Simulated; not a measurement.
# Ga2Cu, PBE with spin-orbit coupling: a self-consistent calculation at fixed positions

Program: an electronic-structure code (development build), plane waves with its own PAW datasets. The cell is strained, with displaced atoms. It was generated, and needn't be a real material.

## Input

Lengths are in Å, energies in eV and positions fractional. Keys for the starting density, mixing and convergence are left out.

```yaml
crystal:
  lattice:
    - [2.79594, 0.00757, 0.023559]
    - [0.00757, 2.771919, -0.046598]
    - [0.048609, -0.096144, 5.69704]
  atoms:
    - { symbol: Ga, position: [0.481004, 0.482971, 0.312367] }
    - { symbol: Ga, position: [0.540634, 0.58002, 0.743856] }
    - { symbol: Cu, position: [0.926876, 0.02574, 0.98448], spin: 1, spin_axis: [0.00853, -0.01687, 0.99982] }
kpoints:
  mp_grid: { grid: [6, 6, 3], shift: [0.0, 0.0, 0.5] }
magnetization:
  noncollinear: true
  spin_orbit: true
scf:
  occupations: { method: fermi_dirac }
hamiltonian:
  pseudopotentials: { kind: paw_fr }
  xc: pbe
basis:
  ecutwfc: 420
```

## Result

- Free energy: -14191.2951 eV per cell, -4730.4317 eV per atom (its zero depends on the PAW datasets)
- Energy extrapolated to zero smearing: -14191.2769 eV per cell
- Valence electrons: 45
- k-points at the start of the run: 108
- Spin: spinor wavefunctions, with every site's spin moment under 0.01 μB

Electrons near each atom are the smooth valence density's integral over a sphere (radii in Å: Ga 1.40, Cu 1.40). The spheres may overlap, only waves up to 11 Å⁻¹ are summed, and the values aren't ionic charges.

| Atom | Electrons |
|---|---|
| Ga 1 | 12.06 |
| Ga 2 | 12.46 |
| Cu 3 | 18.97 |

Long-wave Fourier components of the smooth valence density, as its integral over the cell times exp(-iG·r), in electrons:

| h k l | d, Å | Re | Im |
|---|---|---|---|
| 0 0 1 | 5.694 | 12.5 | 2.59 |
| 0 0 2 | 2.847 | -1.06 | 8.32 |
| 1 0 0 | 2.796 | -4.49 | 7.45 |
| 0 1 0 | 2.771 | -2.38 | 1.01 |
| 1 0 1 | 2.527 | 11.7 | 6.97 |
| 0 1 -1 | 2.525 | 21.0 | -3.59 |
| 1 0 -1 | 2.493 | 18.7 | 5.40 |
| 0 1 1 | 2.459 | 11.7 | -0.29 |
| 0 1 -2 | 2.020 | 20.9 | -2.39 |
| 1 0 2 | 2.012 | 21.2 | 1.42 |
| 1 0 -2 | 1.978 | 21.5 | 6.05 |
| 1 1 0 | 1.974 | 22.3 | 0.12 |
| 1 -1 0 | 1.962 | 22.5 | 8.23 |
| 0 1 2 | 1.953 | 22.5 | -6.64 |

This state isn't known to be the ground state.
